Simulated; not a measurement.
# Pd4Lu4Pb2, a composed functional: a self-consistent calculation at fixed positions

Program: an electronic-structure code (development build), plane waves with its own PAW datasets. The cell is a slab in vacuum. It was generated, and needn't be a real material.

## Input

Lengths are in Å, energies in eV and positions fractional. Keys for the starting density, mixing and convergence are left out.

```yaml
crystal:
  lattice:
    - [7.912773, 0.0, 0.0]
    - [0.158662, 3.80521, 0.0]
    - [0.0, 0.0, 18.383226]
  atoms:
    - { symbol: Pd, position: [0.828494, 0.949775, 0.24094] }
    - { symbol: Pd, position: [0.347946, 0.94233, 0.148828] }
    - { symbol: Pd, position: [0.085798, 0.946964, 0.337466] }
    - { symbol: Pd, position: [0.621191, 0.046917, 0.059539] }
    - { symbol: Lu, position: [0.635124, 0.500327, 0.169213] }
    - { symbol: Lu, position: [0.150936, 0.408146, 0.228139] }
    - { symbol: Lu, position: [0.321312, 0.500144, 0.039638] }
    - { symbol: Lu, position: [0.792633, 0.490553, 0.370395] }
    - { symbol: Pb, position: [0.029196, 0.007931, 0.085851] }
    - { symbol: Pb, position: [0.439783, 0.951601, 0.287376] }
kpoints:
  mp_grid: { grid: [3, 5, 1], shift: [0.0, 0.0, 0.0] }
magnetization:
  spin_polarized: false
scf:
  occupations: { method: fermi_dirac }
  lower_state_search: "off"
hamiltonian:
  pseudopotentials: { kind: paw }
  xc:
    exchange: { pbe: { weight: 1.0, kappa: 0.782, mu: 0.1652 } }
    correlation: lda
basis:
  ecutwfc: 420
```

## Result

- Free energy: -110711.2526 eV per cell, -11071.1253 eV per atom (its zero depends on the PAW datasets)
- Energy extrapolated to zero smearing: -110711.1272 eV per cell
- Valence electrons: 200
- k-points at the start of the run: 8
- Spin: not polarised

Electrons near each atom are the smooth valence density's integral over a sphere (radii in Å: Pd 1.40, Lu 1.40, Pb 1.40). The spheres may overlap, only waves up to 11 Å⁻¹ are summed, and the values aren't ionic charges.

| Atom | Electrons |
|---|---|
| Pd 1 | 17.36 |
| Pd 2 | 17.64 |
| Pd 3 | 17.28 |
| Pd 4 | 17.27 |
| Lu 5 | 22.98 |
| Lu 6 | 22.93 |
| Lu 7 | 22.89 |
| Lu 8 | 22.68 |
| Pb 9 | 12.13 |
| Pb 10 | 12.18 |

Long-wave Fourier components of the smooth valence density, as its integral over the cell times exp(-iG·r), in electrons:

| h k l | d, Å | Re | Im |
|---|---|---|---|
| 0 0 1 | 18.383 | 49.8 | -144 |
| 0 0 2 | 9.192 | -38.7 | -34.6 |
| 1 0 0 | 7.906 | -4.48 | -2.91 |
| 1 0 1 | 7.263 | -27.7 | -27.1 |
| 1 0 -1 | 7.263 | -32.7 | -17.3 |
| 0 0 3 | 6.128 | 14.4 | -16.0 |
| 1 0 2 | 5.994 | -35.6 | 26.8 |
| 1 0 -2 | 5.994 | -0.26 | -38.4 |
| 1 0 3 | 4.843 | 22.3 | 10.5 |
| 1 0 -3 | 4.843 | 7.50 | -17.5 |
| 0 0 4 | 4.596 | -5.90 | -22.9 |
| 1 0 4 | 3.973 | -13.7 | -25.8 |
| 1 0 -4 | 3.973 | 15.2 | -21.0 |
| 2 0 0 | 3.953 | -26.9 | -11.1 |

This state isn't known to be the ground state.
